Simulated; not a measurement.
# Co2Sb2S2, PBE0: a self-consistent calculation at fixed positions

Program: an electronic-structure code (development build), plane waves with its own PAW datasets. The cell is strained, with displaced atoms. It was generated, and needn't be a real material.

## Input

Lengths are in Å, energies in eV and positions fractional. Keys for the starting density, mixing and convergence are left out.

```yaml
crystal:
  lattice:
    - [4.940506, -0.065463, 0.006915]
    - [-0.078615, 5.899105, 0.040755]
    - [0.00512, 0.025127, 3.589622]
  atoms:
    - { symbol: Co, position: [0.270499, 0.018677, 0.962702], spin: 3.0 }
    - { symbol: Co, position: [0.705932, 0.466695, 0.55743], spin: 3.0 }
    - { symbol: Sb, position: [0.031859, 0.370635, 0.00764], spin: 0.0 }
    - { symbol: Sb, position: [0.954617, 0.869933, 0.537803], spin: 0.0 }
    - { symbol: S, position: [0.420026, 0.655155, 0.895463], spin: 0.0 }
    - { symbol: S, position: [0.50872, 0.126395, 0.411518], spin: 0.0 }
kpoints:
  mp_grid: { grid: [4, 3, 5], shift: [0, 0, 0] }
magnetization:
  spin_polarized: true
scf:
  occupations: { method: methfessel_paxton, width: 0.0151 }
hamiltonian:
  pseudopotentials: { kind: paw }
  xc: pbe0
basis:
  ecutwfc: 420
```

## Result

- Free energy: -25030.3887 eV per cell, -4171.7315 eV per atom (its zero depends on the PAW datasets)
- Energy extrapolated to zero smearing: -25030.3887 eV per cell
- Valence electrons: 76
- k-points at the start of the run: 31
- Spin: collinear
- Total spin moment of the cell: about 2.5 μB

Electrons near each atom are the smooth valence density's integral over a sphere (radii in Å: Co 1.39, Sb 1.40, S 1.32). The spheres may overlap, only waves up to 11 Å⁻¹ are summed, and the values aren't ionic charges. The spin moments are the program's own, from other spheres that don't overlap.

| Atom | Electrons | Spin moment, μB |
|---|---|---|
| Co 1 | 17.40 | 0.89 |
| Co 2 | 16.91 | 1.93 |
| Sb 3 | 13.27 | -0.08 |
| Sb 4 | 13.12 | -0.07 |
| S 5 | 5.48 | 0.02 |
| S 6 | 5.58 | 0.01 |

Long-wave Fourier components of the smooth valence density, as its integral over the cell times exp(-iG·r), in electrons:

| h k l | d, Å | Re | Im |
|---|---|---|---|
| 0 1 0 | 5.897 | 0.92 | -4.46 |
| 1 0 0 | 4.939 | 8.85 | -1.43 |
| 1 -1 0 | 3.837 | 1.96 | -23.2 |
| 1 1 0 | 3.738 | 0.04 | -21.5 |
| 0 0 1 | 3.589 | 0.68 | 10.2 |
| 0 1 1 | 3.085 | 6.12 | -10.2 |
| 0 1 -1 | 3.047 | 12.0 | -6.81 |
| 0 2 0 | 2.949 | 21.6 | 14.6 |
| 1 0 1 | 2.908 | 1.25 | -28.2 |
| 1 0 -1 | 2.899 | 3.60 | -28.3 |
| 1 -1 -1 | 2.630 | -16.3 | 9.81 |
| 1 -1 1 | 2.613 | -3.80 | 15.5 |
| 1 1 1 | 2.604 | -9.30 | -10.5 |
| 1 1 -1 | 2.575 | -20.7 | -18.5 |

This state isn't known to be the ground state. A hybrid can settle in a wrong state on a partly filled d or f shell, so these values are doubtful.
